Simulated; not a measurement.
# Se4Sb2Tl2, PBE: a self-consistent calculation at fixed positions

Program: an electronic-structure code (development build), plane waves with its own PAW datasets. The cell is strained, with displaced atoms. It was generated, and needn't be a real material.

## Input

Lengths are in Å, energies in eV and positions fractional. Keys for the starting density, mixing and convergence are left out.

```yaml
crystal:
  lattice:
    - [4.162685, -0.002695, -0.002782]
    - [-0.002901, 4.497359, -0.014057]
    - [-0.007988, -0.037485, 11.923697]
  atoms:
    - { symbol: Se, position: [0.953687, 0.525585, 0.278771] }
    - { symbol: Se, position: [0.517375, 0.453703, 0.792183] }
    - { symbol: Se, position: [0.995124, 0.554417, 0.735076] }
    - { symbol: Se, position: [0.514677, 0.541432, 0.234249] }
    - { symbol: Sb, position: [0.039662, 0.941189, 0.999788] }
    - { symbol: Sb, position: [0.547779, 0.962092, 0.485403] }
    - { symbol: Tl, position: [0.504797, 0.518154, 0.998018] }
    - { symbol: Tl, position: [0.971251, 0.474432, 0.465086] }
kpoints:
  mp_grid: { grid: [4, 4, 2], shift: [0.5, 0.5, 0.5] }
magnetization:
  spin_polarized: false
scf:
  occupations: { method: fermi_dirac, width: 0.0166 }
  lower_state_search: "off"
hamiltonian:
  pseudopotentials: { kind: paw }
  xc: pbe
basis:
  ecutwfc: 420
```

## Result

- Free energy: -57724.0331 eV per cell, -7215.5041 eV per atom (its zero depends on the PAW datasets)
- Energy extrapolated to zero smearing: -57724.0289 eV per cell
- Valence electrons: 120
- k-points at the start of the run: 16
- Spin: not polarised

Electrons near each atom are the smooth valence density's integral over a sphere (radii in Å: Se 1.40, Sb 1.40, Tl 1.40). The spheres may overlap, only waves up to 11 Å⁻¹ are summed, and the values aren't ionic charges.

| Atom | Electrons |
|---|---|
| Se 1 | 16.10 |
| Se 2 | 15.39 |
| Se 3 | 15.22 |
| Se 4 | 15.77 |
| Sb 5 | 13.03 |
| Sb 6 | 13.01 |
| Tl 7 | 11.47 |
| Tl 8 | 11.57 |

Long-wave Fourier components of the smooth valence density, as its integral over the cell times exp(-iG·r), in electrons:

| h k l | d, Å | Re | Im |
|---|---|---|---|
| 0 0 1 | 11.924 | 1.71 | -4.10 |
| 0 0 2 | 5.962 | -7.72 | 13.9 |
| 0 1 0 | 4.497 | -47.5 | 12.6 |
| 0 1 -1 | 4.217 | -6.20 | 0.62 |
| 0 1 1 | 4.199 | 2.77 | 4.32 |
| 1 0 0 | 4.163 | -0.39 | 9.06 |
| 0 0 3 | 3.974 | -0.41 | -5.98 |
| 1 0 -1 | 3.932 | -7.97 | -7.35 |
| 1 0 1 | 3.928 | -0.79 | -7.19 |
| 0 1 -2 | 3.601 | 44.6 | 7.36 |
| 0 1 2 | 3.579 | 49.4 | -7.42 |
| 1 0 -2 | 3.415 | 1.61 | -3.22 |
| 1 0 2 | 3.411 | -3.76 | -4.16 |
| 1 -1 0 | 3.057 | 0.40 | -11.5 |

This state isn't known to be the ground state.
